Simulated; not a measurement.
# Ni6Ta2, r2SCAN: a self-consistent calculation at fixed positions

Program: an electronic-structure code (development build), plane waves with its own PAW datasets. The cell is disordered. It was generated, and needn't be a real material.

## Input

Lengths are in Å, energies in eV and positions fractional. Keys for the starting density, mixing and convergence are left out.

```yaml
crystal:
  lattice:
    - [4.800178, -0.159113, 0.151671]
    - [-0.697947, 4.54884, -0.145141]
    - [-0.09428, 0.003143, 4.82728]
  atoms:
    - { symbol: Ni, position: [0.933074, 0.233404, 0.705866] }
    - { symbol: Ni, position: [0.674563, 0.81089, 0.854291] }
    - { symbol: Ni, position: [0.38481, 0.844418, 0.209476] }
    - { symbol: Ni, position: [0.359989, 0.156956, 0.566051] }
    - { symbol: Ta, position: [0.738084, 0.572575, 0.39794] }
    - { symbol: Ta, position: [0.987846, 0.118251, 0.20133] }
    - { symbol: Ni, position: [0.208639, 0.673784, 0.634449] }
    - { symbol: Ni, position: [0.45574, 0.360369, 0.986058] }
kpoints:
  mp_grid: { grid: [4, 4, 4], shift: [0.5, 0.0, 0.0] }
magnetization:
  spin_polarized: false
scf:
  occupations: { method: fermi_dirac }
  lower_state_search: "off"
hamiltonian:
  pseudopotentials: { kind: paw }
  xc: r2scan
basis:
  ecutwfc: 500
```

## Result

- Free energy: -54957.1145 eV per cell, -6869.6393 eV per atom (its zero depends on the PAW datasets)
- Energy extrapolated to zero smearing: -54956.9725 eV per cell
- Valence electrons: 134
- k-points at the start of the run: 32
- Spin: not polarised

Electrons near each atom are the smooth valence density's integral over a sphere (radii in Å: Ni 1.38, Ta 1.40). The spheres may overlap, only waves up to 11 Å⁻¹ are summed, and the values aren't ionic charges.

| Atom | Electrons |
|---|---|
| Ni 1 | 18.22 |
| Ni 2 | 18.14 |
| Ni 3 | 18.13 |
| Ni 4 | 18.19 |
| Ta 5 | 11.45 |
| Ta 6 | 11.42 |
| Ni 7 | 17.95 |
| Ni 8 | 18.00 |

Long-wave Fourier components of the smooth valence density, as its integral over the cell times exp(-iG·r), in electrons:

| h k l | d, Å | Re | Im |
|---|---|---|---|
| 0 0 1 | 4.826 | -4.82 | 17.3 |
| 1 0 0 | 4.722 | -17.2 | -11.6 |
| 0 1 0 | 4.523 | 6.18 | -1.46 |
| 1 -1 0 | 3.618 | 2.31 | 8.58 |
| 1 0 1 | 3.387 | -20.3 | 22.5 |
| 1 0 -1 | 3.364 | -10.6 | 4.46 |
| 0 1 -1 | 3.344 | -8.28 | 8.30 |
| 0 1 1 | 3.258 | 7.77 | -3.28 |
| 1 1 0 | 3.001 | -0.27 | -13.5 |
| 1 -1 1 | 2.932 | 5.93 | 13.9 |
| 1 -1 -1 | 2.859 | 30.2 | 9.00 |
| 1 1 -1 | 2.563 | 18.8 | 12.7 |
| 1 1 1 | 2.534 | -10.3 | 0.84 |
| 0 0 2 | 2.413 | -7.76 | -17.4 |

This state isn't known to be the ground state.
